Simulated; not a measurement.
# Bi4S4Br4, PBE: a self-consistent calculation at fixed positions

Program: an electronic-structure code (development build), plane waves with its own PAW datasets. The cell is strained, with displaced atoms. It was generated, and needn't be a real material.

## Input

Lengths are in Å, energies in eV and positions fractional. Keys for the starting density, mixing and convergence are left out.

```yaml
crystal:
  lattice:
    - [8.142413, -0.059946, 0.052212]
    - [-0.072503, 9.815875, -0.000563]
    - [0.026106, -0.000233, 4.02149]
  atoms:
    - { symbol: Bi, position: [0.11757, 0.13088, 0.19726] }
    - { symbol: Bi, position: [0.858653, 0.86806, 0.799938] }
    - { symbol: Bi, position: [0.612212, 0.376362, 0.30722] }
    - { symbol: Bi, position: [0.351801, 0.66315, 0.766619] }
    - { symbol: S, position: [0.807301, 0.056147, 0.220291] }
    - { symbol: S, position: [0.159154, 0.974836, 0.727951] }
    - { symbol: S, position: [0.292165, 0.454663, 0.184812] }
    - { symbol: S, position: [0.69021, 0.553164, 0.784004] }
    - { symbol: Br, position: [0.499412, 0.809686, 0.280063] }
    - { symbol: Br, position: [0.500686, 0.203426, 0.787561] }
    - { symbol: Br, position: [0.919275, 0.680021, 0.265852] }
    - { symbol: Br, position: [0.021646, 0.35245, 0.709041] }
kpoints:
  mp_grid: { grid: [3, 2, 5], shift: [0.5, 0.0, 0.5] }
magnetization:
  spin_polarized: false
scf:
  occupations: { method: fermi_dirac }
  lower_state_search: "off"
hamiltonian:
  pseudopotentials: { kind: paw }
  xc: pbe
basis:
  ecutwfc: 420
```

## Result

- Free energy: -64330.5119 eV per cell, -5360.8760 eV per atom (its zero depends on the PAW datasets)
- Energy extrapolated to zero smearing: -64330.5113 eV per cell
- Valence electrons: 112
- k-points at the start of the run: 16
- Spin: not polarised

Electrons near each atom are the smooth valence density's integral over a sphere (radii in Å: Bi 1.40, S 1.32, Br 1.40). The spheres may overlap, only waves up to 11 Å⁻¹ are summed, and the values aren't ionic charges.

| Atom | Electrons |
|---|---|
| Bi 1 | 12.74 |
| Bi 2 | 12.73 |
| Bi 3 | 12.68 |
| Bi 4 | 12.63 |
| S 5 | 5.31 |
| S 6 | 5.41 |
| S 7 | 5.17 |
| S 8 | 5.24 |
| Br 9 | 6.14 |
| Br 10 | 6.13 |
| Br 11 | 6.12 |
| Br 12 | 6.03 |

Long-wave Fourier components of the smooth valence density, as its integral over the cell times exp(-iG·r), in electrons:

| h k l | d, Å | Re | Im |
|---|---|---|---|
| 0 1 0 | 9.815 | -0.64 | 1.81 |
| 1 0 0 | 8.141 | 0.75 | 1.85 |
| 1 -1 0 | 6.312 | 23.1 | 1.02 |
| 1 1 0 | 6.221 | 17.5 | -0.89 |
| 0 2 0 | 4.907 | -4.45 | 1.04 |
| 1 -2 0 | 4.231 | 24.7 | 4.52 |
| 1 2 0 | 4.176 | -12.9 | -0.82 |
| 2 0 0 | 4.071 | 2.11 | 0.45 |
| 0 0 1 | 4.021 | 5.04 | 0.80 |
| 2 -1 0 | 3.780 | 30.3 | 6.86 |
| 2 1 0 | 3.741 | -29.1 | -5.40 |
| 0 1 1 | 3.721 | -12.6 | 2.02 |
| 0 1 -1 | 3.721 | 22.1 | 0.92 |
| 1 0 1 | 3.624 | 6.23 | -1.58 |

This state isn't known to be the ground state.
